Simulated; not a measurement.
# Sr2MnBrO2, r2SCAN0: a self-consistent calculation at fixed positions

Program: an electronic-structure code (development build), plane waves with its own PAW datasets. The cell is a known structure type with other elements put in, at an estimated volume. It was generated, and needn't be a real material.

## Input

Lengths are in Å, energies in eV and positions fractional. Keys for the starting density, mixing and convergence are left out.

```yaml
crystal:
  lattice:
    - [2.004314, 3.47157, 0.0]
    - [-2.004314, 3.47157, 0.0]
    - [-2.004314, 1.157187, 9.468501]
  atoms:
    - { symbol: Sr, position: [0.7467, 0.5066, 0.2401] }
    - { symbol: Sr, position: [0.2533, 0.4934, 0.7599] }
    - { symbol: Mn, position: [0.5, 0.0, 0.5], spin: 4.5 }
    - { symbol: Br, position: [0.0, 0.0, 0.0] }
    - { symbol: O, position: [0.436, 0.128, 0.308] }
    - { symbol: O, position: [0.564, 0.872, 0.692] }
kpoints:
  mp_grid: { grid: [5, 5, 2], shift: [0, 0, 0] }
magnetization:
  spin_polarized: true
scf:
  occupations: { method: gaussian, width: 0.2557 }
hamiltonian:
  pseudopotentials: { kind: paw }
  xc: r2scan0
basis:
  ecutwfc: 500
```

## Result

- Free energy: -14950.2495 eV per cell, -2491.7082 eV per atom (its zero depends on the PAW datasets)
- Energy extrapolated to zero smearing: -14950.2474 eV per cell
- Valence electrons: 54
- k-points at the start of the run: 18
- Spin: collinear
- Total spin moment of the cell: about 4.0 μB

Electrons near each atom are the smooth valence density's integral over a sphere (radii in Å: Sr 1.40, Mn 1.40, Br 1.40, O 0.95). The spheres may overlap, only waves up to 11 Å⁻¹ are summed, and the values aren't ionic charges. The spin moments are the program's own, from other spheres that don't overlap.

| Atom | Electrons | Spin moment, μB |
|---|---|---|
| Sr 1 | 8.11 | -0.01 |
| Sr 2 | 8.11 | -0.01 |
| Mn 3 | 14.82 | 3.44 |
| Br 4 | 6.18 | 0.00 |
| O 5 | 5.80 | 0.01 |
| O 6 | 5.80 | 0.01 |

Long-wave Fourier components of the smooth valence density, as its integral over the cell times exp(-iG·r), in electrons:

| h k l | d, Å | Re | Im |
|---|---|---|---|
| 0 0 1 | 9.469 | -11.0 | 0.00 |
| 0 0 2 | 4.734 | -4.39 | 0.00 |
| 1 1 0 | 3.446 | -16.9 | 0.00 |
| 0 1 1 | 3.446 | -16.9 | 0.00 |
| 1 0 0 | 3.446 | -16.9 | 0.00 |
| 1 1 1 | 3.372 | 10.8 | 0.00 |
| 0 1 0 | 3.372 | 10.8 | 0.00 |
| 1 0 -1 | 3.372 | 10.8 | 0.00 |
| 0 0 3 | 3.156 | -0.85 | 0.00 |
| 1 1 -1 | 3.119 | 22.9 | 0.00 |
| 0 1 2 | 3.119 | 22.9 | 0.00 |
| 1 0 1 | 3.119 | 22.9 | 0.00 |
| 1 1 2 | 2.962 | -4.36 | 0.00 |
| 0 1 -1 | 2.962 | -4.36 | 0.00 |

This state isn't known to be the ground state.
